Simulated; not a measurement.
# O3Sn2K2Ge, r2SCAN: a self-consistent calculation at fixed positions

Program: an electronic-structure code (development build), plane waves with its own PAW datasets. The cell is a crystal's, with a point defect. It was generated, and needn't be a real material.

## Input

Lengths are in Å, energies in eV and positions fractional. Keys for the starting density, mixing and convergence are left out.

```yaml
crystal:
  lattice:
    - [2.992029, 1.768247, 4.919059]
    - [-3.061363, 1.67048, 4.998085]
    - [-0.119336, -3.525993, 4.990227]
  atoms:
    - { symbol: O, position: [0.96849, 0.998959, 0.503115] }
    - { symbol: O, position: [0.516598, 0.982289, 0.98255] }
    - { symbol: O, position: [0.059706, 0.475071, 0.007514] }
    - { symbol: Sn, position: [0.268381, 0.262977, 0.229563] }
    - { symbol: Sn, position: [0.763285, 0.774021, 0.738656] }
    - { symbol: K, position: [0.983467, 0.994761, 0.033514] }
    - { symbol: K, position: [0.455251, 0.506699, 0.492414] }
    - { symbol: Ge, position: [0.544518, 0.078623, 0.462686] }
kpoints:
  mp_grid: { grid: [4, 4, 4], shift: [0.5, 0.5, 0.5] }
magnetization:
  spin_polarized: false
scf:
  occupations: { method: fermi_dirac }
  lower_state_search: "off"
hamiltonian:
  pseudopotentials: { kind: paw }
  xc: r2scan
basis:
  ecutwfc: 500
```

## Result

- Free energy: -21164.3032 eV per cell, -2645.5379 eV per atom (its zero depends on the PAW datasets)
- Energy extrapolated to zero smearing: -21164.2540 eV per cell
- Valence electrons: 78
- k-points at the start of the run: 32
- Spin: not polarised

Electrons near each atom are the smooth valence density's integral over a sphere (radii in Å: O 0.95, Sn 1.40, K 1.40, Ge 1.40). The spheres may overlap, only waves up to 11 Å⁻¹ are summed, and the values aren't ionic charges.

| Atom | Electrons |
|---|---|
| O 1 | 5.74 |
| O 2 | 5.65 |
| O 3 | 5.73 |
| Sn 4 | 12.77 |
| Sn 5 | 13.04 |
| K 6 | 7.91 |
| K 7 | 7.97 |
| Ge 8 | 13.75 |

Long-wave Fourier components of the smooth valence density, as its integral over the cell times exp(-iG·r), in electrons:

| h k l | d, Å | Re | Im |
|---|---|---|---|
| 1 1 1 | 4.968 | -6.65 | -8.79 |
| 0 0 1 | 4.963 | -5.70 | -4.01 |
| 1 0 0 | 4.962 | -6.64 | 1.83 |
| 0 1 0 | 4.908 | 16.9 | -5.50 |
| 0 1 1 | 4.385 | -24.4 | 2.80 |
| 1 1 0 | 4.265 | -20.9 | 16.9 |
| 1 0 1 | 4.215 | -2.10 | -2.18 |
| 1 0 -1 | 3.069 | 29.9 | -6.81 |
| 1 1 2 | 3.053 | 12.4 | 4.09 |
| 1 2 1 | 3.046 | 26.5 | -13.6 |
| 1 -1 0 | 3.025 | 12.7 | 4.25 |
| 2 1 1 | 3.011 | 15.1 | 7.72 |
| 0 1 -1 | 2.985 | 13.9 | 2.81 |
| 0 1 2 | 2.638 | 11.4 | -1.28 |

This state isn't known to be the ground state.
